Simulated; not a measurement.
# Ga2Co4Fe2Al2C2Mg, a composed functional: a self-consistent calculation at fixed positions

Program: an electronic-structure code (development build), plane waves with its own PAW datasets. The cell is a stack of two films. It was generated, and needn't be a real material.

## Input

Lengths are in Å, energies in eV and positions fractional. Keys for the starting density, mixing and convergence are left out.

```yaml
crystal:
  lattice:
    - [3.728161, -0.000391, 0.019376]
    - [-0.000607, 5.784317, 0.007329]
    - [0.039538, 0.009622, 7.645451]
  atoms:
    - { symbol: Ga, position: [0.523526, 0.885081, 0.164713] }
    - { symbol: Ga, position: [0.045702, 0.391066, 0.420868] }
    - { symbol: Co, position: [0.014538, 0.607071, 0.155958] }
    - { symbol: Co, position: [0.551767, 0.115102, 0.423212] }
    - { symbol: Co, position: [0.977948, 0.122238, 0.131037] }
    - { symbol: Co, position: [0.584103, 0.612919, 0.470713] }
    - { symbol: Fe, position: [0.541595, 0.393776, 0.140556] }
    - { symbol: Fe, position: [0.039512, 0.867988, 0.463825] }
    - { symbol: Al, position: [0.140564, 0.370127, 0.924311] }
    - { symbol: Al, position: [0.145445, 0.63799, 0.674703] }
    - { symbol: C, position: [0.112692, 0.69018, 0.944663] }
    - { symbol: C, position: [0.145823, 0.255663, 0.691692] }
    - { symbol: Mg, position: [0.615304, 0.954312, 0.84836] }
kpoints:
  mp_grid: { grid: [5, 3, 3], shift: [0.5, 0.5, 0.0] }
magnetization:
  spin_polarized: false
scf:
  occupations: { method: fermi_dirac, width: 0.0299 }
  lower_state_search: "off"
hamiltonian:
  pseudopotentials: { kind: paw }
  xc: { exchange: r2scan, correlation: pbesol }
basis:
  ecutwfc: 500
```

## Result

- Free energy: -40619.5396 eV per cell, -3124.5800 eV per atom (its zero depends on the PAW datasets)
- Energy extrapolated to zero smearing: -40619.5112 eV per cell
- Valence electrons: 150
- k-points at the start of the run: 23
- Spin: not polarised

Electrons near each atom are the smooth valence density's integral over a sphere (radii in Å: Ga 1.40, Co 1.39, Fe 1.40, Al 1.40, C 1.06, Mg 1.40). The spheres may overlap, only waves up to 11 Å⁻¹ are summed, and the values aren't ionic charges.

| Atom | Electrons |
|---|---|
| Ga 1 | 12.49 |
| Ga 2 | 12.66 |
| Co 3 | 17.75 |
| Co 4 | 16.70 |
| Co 5 | 17.07 |
| Co 6 | 17.09 |
| Fe 7 | 16.10 |
| Fe 8 | 15.94 |
| Al 9 | 3.41 |
| Al 10 | 2.91 |
| C 11 | 4.01 |
| C 12 | 3.57 |
| Mg 13 | 8.87 |

Long-wave Fourier components of the smooth valence density, as its integral over the cell times exp(-iG·r), in electrons:

| h k l | d, Å | Re | Im |
|---|---|---|---|
| 0 0 1 | 7.645 | -11.3 | -51.5 |
| 0 1 0 | 5.784 | 1.41 | 3.03 |
| 0 1 1 | 4.618 | -3.65 | 2.04 |
| 0 1 -1 | 4.607 | 5.36 | -11.0 |
| 0 0 2 | 3.823 | 22.1 | -10.6 |
| 1 0 0 | 3.728 | 1.65 | 10.3 |
| 1 0 1 | 3.365 | 10.0 | -4.23 |
| 1 0 -1 | 3.337 | 0.70 | 4.07 |
| 0 1 2 | 3.193 | -4.34 | 17.3 |
| 0 1 -2 | 3.185 | 0.58 | -4.65 |
| 1 -1 0 | 3.134 | -5.37 | 2.65 |
| 1 1 0 | 3.133 | -5.09 | 7.47 |
| 1 1 1 | 2.909 | 2.66 | -0.87 |
| 1 -1 1 | 2.907 | -12.3 | 12.9 |

This state isn't known to be the ground state.
